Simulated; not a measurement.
# O9P3RbCu, PBE: a self-consistent calculation at fixed positions

Program: an electronic-structure code (development build), plane waves with its own PAW datasets. The cell is a known structure type with other elements put in, at an estimated volume. It was generated, and needn't be a real material.

## Input

Lengths are in Å, energies in eV and positions fractional. Keys for the starting density, mixing and convergence are left out.

```yaml
crystal:
  lattice:
    - [5.103221, 2.946346, 2.350814]
    - [-5.103221, 2.946346, 2.350814]
    - [0.0, -5.892691, 2.350814]
  atoms:
    - { symbol: O, position: [0.6401, 0.9022, 0.9425] }
    - { symbol: O, position: [0.9425, 0.6401, 0.9022] }
    - { symbol: O, position: [0.9022, 0.9425, 0.6401] }
    - { symbol: P, position: [0.4795, 0.0311, 0.8974] }
    - { symbol: P, position: [0.8974, 0.4795, 0.0311] }
    - { symbol: P, position: [0.0311, 0.8974, 0.4795] }
    - { symbol: O, position: [0.2751, 0.8695, 0.6217] }
    - { symbol: O, position: [0.6217, 0.2751, 0.8695] }
    - { symbol: O, position: [0.8695, 0.6217, 0.2751] }
    - { symbol: Rb, position: [0.4933, 0.4933, 0.4933] }
    - { symbol: O, position: [0.3653, 0.0995, 0.0686] }
    - { symbol: O, position: [0.0686, 0.3653, 0.0995] }
    - { symbol: O, position: [0.0995, 0.0686, 0.3653] }
    - { symbol: Cu, position: [0.0, 0.0, 0.0], spin: 1.0 }
kpoints:
  mp_grid: { grid: [3, 3, 3], shift: [0.5, 0.5, 0.5] }
magnetization:
  spin_polarized: true
scf:
  occupations: { method: fermi_dirac }
hamiltonian:
  pseudopotentials: { kind: paw }
  xc: pbe
basis:
  ecutwfc: 420
```

## Result

- Free energy: -17271.3305 eV per cell, -1233.6665 eV per atom (its zero depends on the PAW datasets)
- Energy extrapolated to zero smearing: -17271.2645 eV per cell
- Valence electrons: 97
- k-points at the start of the run: 6
- Spin: collinear
- Total spin moment of the cell: about 1.0 μB

Electrons near each atom are the smooth valence density's integral over a sphere (radii in Å: O 0.95, P 1.39, Rb 1.40, Cu 1.40). The spheres may overlap, only waves up to 11 Å⁻¹ are summed, and the values aren't ionic charges. The spin moments are the program's own, from other spheres that don't overlap.

| Atom | Electrons | Spin moment, μB |
|---|---|---|
| O 1 | 5.91 | 0.03 |
| O 2 | 5.91 | 0.03 |
| O 3 | 5.91 | 0.03 |
| P 4 | 9.29 | 0.00 |
| P 5 | 9.29 | 0.00 |
| P 6 | 9.29 | 0.00 |
| O 7 | 5.98 | 0.00 |
| O 8 | 5.98 | 0.00 |
| O 9 | 5.98 | 0.00 |
| Rb 10 | 7.49 | 0.00 |
| O 11 | 5.90 | 0.03 |
| O 12 | 5.90 | 0.03 |
| O 13 | 5.90 | 0.03 |
| Cu 14 | 18.59 | 0.71 |

Long-wave Fourier components of the smooth valence density, as its integral over the cell times exp(-iG·r), in electrons:

| h k l | d, Å | Re | Im |
|---|---|---|---|
| 0 1 0 | 5.513 | 24.0 | 2.75 |
| 1 0 0 | 5.513 | 24.0 | 2.75 |
| 0 0 1 | 5.513 | 24.0 | 2.75 |
| 1 -1 0 | 5.103 | 18.8 | -17.4 |
| 0 1 -1 | 5.103 | 18.8 | -17.4 |
| 1 0 -1 | 5.103 | 18.8 | 17.4 |
| 1 1 -1 | 3.745 | -3.48 | -6.25 |
| 1 -1 1 | 3.745 | -3.48 | -6.25 |
| 1 -1 -1 | 3.745 | -3.48 | 6.25 |
| 1 1 0 | 3.275 | 7.27 | -0.65 |
| 0 1 1 | 3.275 | 7.27 | -0.65 |
| 1 0 1 | 3.275 | 7.27 | -0.65 |
| 0 2 -1 | 3.019 | 18.0 | 0.12 |
| 1 -2 0 | 3.019 | 15.7 | 1.29 |

This state isn't known to be the ground state.
